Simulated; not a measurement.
# CaRuO3, HSE06: a self-consistent calculation at fixed positions

Program: an electronic-structure code (development build), plane waves with its own PAW datasets. The cell is a known structure type with other elements put in, at an estimated volume. It was generated, and needn't be a real material.

## Input

Lengths are in Å, energies in eV and positions fractional. Keys for the starting density, mixing and convergence are left out.

```yaml
crystal:
  lattice:
    - [3.729608, 0.0, 0.0]
    - [0.0, 3.729608, 0.0]
    - [0.0, 0.0, 3.729608]
  atoms:
    - { symbol: Ca, position: [0.0, 0.0, 0.0], spin: 0.0 }
    - { symbol: Ru, position: [0.5, 0.5, 0.5], spin: 2.0 }
    - { symbol: O, position: [0.5, 0.5, 0.0], spin: 0.0 }
    - { symbol: O, position: [0.0, 0.5, 0.5], spin: 0.0 }
    - { symbol: O, position: [0.5, 0.0, 0.5], spin: 0.0 }
kpoints:
  mp_grid: { grid: [5, 5, 5], shift: [0, 0, 0] }
magnetization:
  spin_polarized: true
scf:
  occupations: { method: fermi_dirac, width: 0.0148 }
hamiltonian:
  pseudopotentials: { kind: paw }
  xc: hse06
basis:
  ecutwfc: 420
```

## Result

- Free energy: -9400.2734 eV per cell, -1880.0547 eV per atom (its zero depends on the PAW datasets)
- Energy extrapolated to zero smearing: -9400.2731 eV per cell
- Valence electrons: 44
- k-points at the start of the run: 10
- Spin: collinear
- Total spin moment of the cell: about 2.0 μB

Electrons near each atom are the smooth valence density's integral over a sphere (radii in Å: Ca 1.40, Ru 1.40, O 0.95). The spheres may overlap, only waves up to 11 Å⁻¹ are summed, and the values aren't ionic charges. The spin moments are the program's own, from other spheres that don't overlap.

| Atom | Electrons | Spin moment, μB |
|---|---|---|
| Ca 1 | 8.42 | 0.00 |
| Ru 2 | 16.89 | 1.06 |
| O 3 | 5.92 | 0.17 |
| O 4 | 5.92 | 0.16 |
| O 5 | 5.92 | 0.17 |

Long-wave Fourier components of the smooth valence density, as the integral over the cell of the density times exp(-iG·r), in electrons:

| h k l | d, Å | Re | Im |
|---|---|---|---|
| 0 0 1 | 3.730 | -9.61 | 0.00 |
| 0 1 0 | 3.730 | -9.61 | 0.00 |
| 1 0 0 | 3.730 | -9.60 | 0.00 |
| 0 1 1 | 2.637 | 9.18 | 0.00 |
| 0 1 -1 | 2.637 | 9.18 | 0.00 |
| 1 0 1 | 2.637 | 9.18 | 0.00 |
| 1 0 -1 | 2.637 | 9.18 | 0.00 |
| 1 1 0 | 2.637 | 9.18 | 0.00 |
| 1 -1 0 | 2.637 | 9.18 | 0.00 |
| 1 1 1 | 2.153 | 7.56 | 0.00 |
| 1 1 -1 | 2.153 | 7.56 | 0.00 |
| 1 -1 1 | 2.153 | 7.56 | 0.00 |
| 1 -1 -1 | 2.153 | 7.56 | 0.00 |
| 0 0 2 | 1.865 | 16.5 | 0.00 |

This state isn't known to be the ground state.
